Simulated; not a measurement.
# TeTmO4Bi2, r2SCAN: a self-consistent calculation at fixed positions

Program: an electronic-structure code (development build), plane waves with its own PAW datasets. The cell is a known structure type with other elements put in, at an estimated volume. It was generated, and needn't be a real material.

## Input

Lengths are in Å, energies in eV and positions fractional. Keys for the starting density, mixing and convergence are left out.

```yaml
crystal:
  lattice:
    - [3.79522776, 0.0, 0.0]
    - [0.0, 3.79522776, 0.0]
    - [0.0, 0.0, 9.33755846]
  atoms:
    - { symbol: Te, position: [0.0, 0.0, 0.5] }
    - { symbol: Tm, position: [0.0, 0.0, 0.0] }
    - { symbol: O, position: [0.5, 0.0, 0.862] }
    - { symbol: O, position: [0.0, 0.5, 0.862] }
    - { symbol: O, position: [0.5, 0.0, 0.138] }
    - { symbol: O, position: [0.0, 0.5, 0.138] }
    - { symbol: Bi, position: [0.5, 0.5, 0.7423] }
    - { symbol: Bi, position: [0.5, 0.5, 0.2577] }
kpoints:
  mp_grid: { grid: [5, 5, 2], shift: [0.0, 0.0, 0.0] }
magnetization:
  spin_polarized: false
scf:
  occupations: { method: fermi_dirac }
  lower_state_search: standard
hamiltonian:
  pseudopotentials: { kind: paw }
  xc: r2scan
basis:
  ecutwfc: 500
```

## Result

- Free energy: -47016.6900 eV per cell, -5877.0863 eV per atom (its zero depends on the PAW datasets)
- Energy extrapolated to zero smearing: -47016.5150 eV per cell
- Valence electrons: 93
- k-points at the start of the run: 12
- Spin: not polarised

Electrons near each atom are the smooth valence density's integral over a sphere (radii in Å: Te 1.40, Tm 1.40, O 0.95, Bi 1.40). The spheres may overlap, only waves up to 11 Å⁻¹ are summed, and the values aren't ionic charges.

| Atom | Electrons |
|---|---|
| Te 1 | 14.05 |
| Tm 2 | 21.02 |
| O 3 | 5.76 |
| O 4 | 5.76 |
| O 5 | 5.76 |
| O 6 | 5.76 |
| Bi 7 | 12.80 |
| Bi 8 | 12.80 |

Long-wave Fourier components of the smooth valence density, as its integral over the cell times exp(-iG·r), in electrons:

| h k l | d, Å | Re | Im |
|---|---|---|---|
| 0 0 1 | 9.338 | 20.6 | 0.00 |
| 0 0 2 | 4.669 | 6.17 | 0.00 |
| 0 1 0 | 3.795 | 9.67 | 0.00 |
| 1 0 0 | 3.795 | 9.67 | 0.00 |
| 0 1 1 | 3.516 | 7.43 | 0.00 |
| 0 1 -1 | 3.516 | 7.43 | 0.00 |
| 1 0 1 | 3.516 | 7.43 | 0.00 |
| 1 0 -1 | 3.516 | 7.43 | 0.00 |
| 0 0 3 | 3.112 | -7.01 | 0.00 |
| 0 1 2 | 2.945 | 40.1 | 0.00 |
| 0 1 -2 | 2.945 | 40.1 | 0.00 |
| 1 0 2 | 2.945 | 40.1 | 0.00 |
| 1 0 -2 | 2.945 | 40.1 | 0.00 |
| 1 1 0 | 2.684 | 20.1 | 0.00 |

This state isn't known to be the ground state.
